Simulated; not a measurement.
# AgCrSe2, a composed functional: a self-consistent calculation at fixed positions

Program: an electronic-structure code (development build), plane waves with its own PAW datasets. The cell is strained, with displaced atoms. It was generated, and needn't be a real material.

## Input

Lengths are in Å, energies in eV and positions fractional. Keys for the starting density, mixing and convergence are left out.

```yaml
crystal:
  lattice:
    - [1.871513, 3.225911, 0.001707]
    - [-1.866738, 3.223154, -0.010979]
    - [0.02279, -2.159977, 7.195662]
  atoms:
    - { symbol: Ag, position: [0.124497, 0.174597, 0.443967] }
    - { symbol: Cr, position: [0.00353, 0.007807, 0.994589] }
    - { symbol: Se, position: [0.257179, 0.255911, 0.797388] }
    - { symbol: Se, position: [0.716077, 0.750789, 0.191232] }
kpoints:
  mp_grid: { grid: [3, 3, 2], shift: [0, 0, 0] }
magnetization:
  spin_polarized: false
scf:
  occupations: { method: fermi_dirac }
hamiltonian:
  pseudopotentials: { kind: paw }
  xc: { preset: r2scan0, exx: 0.364 }
basis:
  ecutwfc: 500
```

## Result

The hybrid ran on the mesh above. Its free energy and density were then corrected to a 6×6×3 mesh, by adding the change that an r2SCAN run showed between the two meshes.

- Free energy: -21936.7426 eV per cell, -5484.1857 eV per atom (its zero depends on the PAW datasets)
- Valence electrons: 65
- k-points at the start of the run: 10
- Spin: not polarised

Electrons near each atom are the smooth valence density's integral over a sphere (radii in Å: Ag 1.40, Cr 1.40, Se 1.40). The spheres may overlap, only waves up to 11 Å⁻¹ are summed, and the values aren't ionic charges.

| Atom | Electrons |
|---|---|
| Ag 1 | 17.96 |
| Cr 2 | 13.12 |
| Se 3 | 15.12 |
| Se 4 | 15.17 |

Long-wave Fourier components of the smooth valence density, as its integral over the cell times exp(-iG·r), in electrons:

| h k l | d, Å | Re | Im |
|---|---|---|---|
| 0 0 1 | 7.192 | 6.08 | -5.23 |
| 0 0 2 | 3.596 | 2.15 | 8.51 |
| 1 0 0 | 3.203 | 16.1 | -9.79 |
| 0 1 0 | 3.193 | 15.3 | -12.2 |
| 1 1 -1 | 3.190 | 13.4 | 9.27 |
| 0 1 -1 | 3.102 | -13.3 | 13.3 |
| 1 0 -1 | 3.096 | -17.8 | 10.1 |
| 1 1 0 | 3.087 | -16.4 | -14.4 |
| 1 0 1 | 2.781 | 16.3 | 7.30 |
| 1 1 -2 | 2.771 | 16.3 | -7.71 |
| 0 1 1 | 2.764 | 19.3 | 8.24 |
| 0 1 -2 | 2.596 | -6.09 | -10.9 |
| 1 0 -2 | 2.584 | -0.73 | -12.1 |
| 1 1 1 | 2.579 | -1.12 | 10.0 |

This state isn't known to be the ground state.
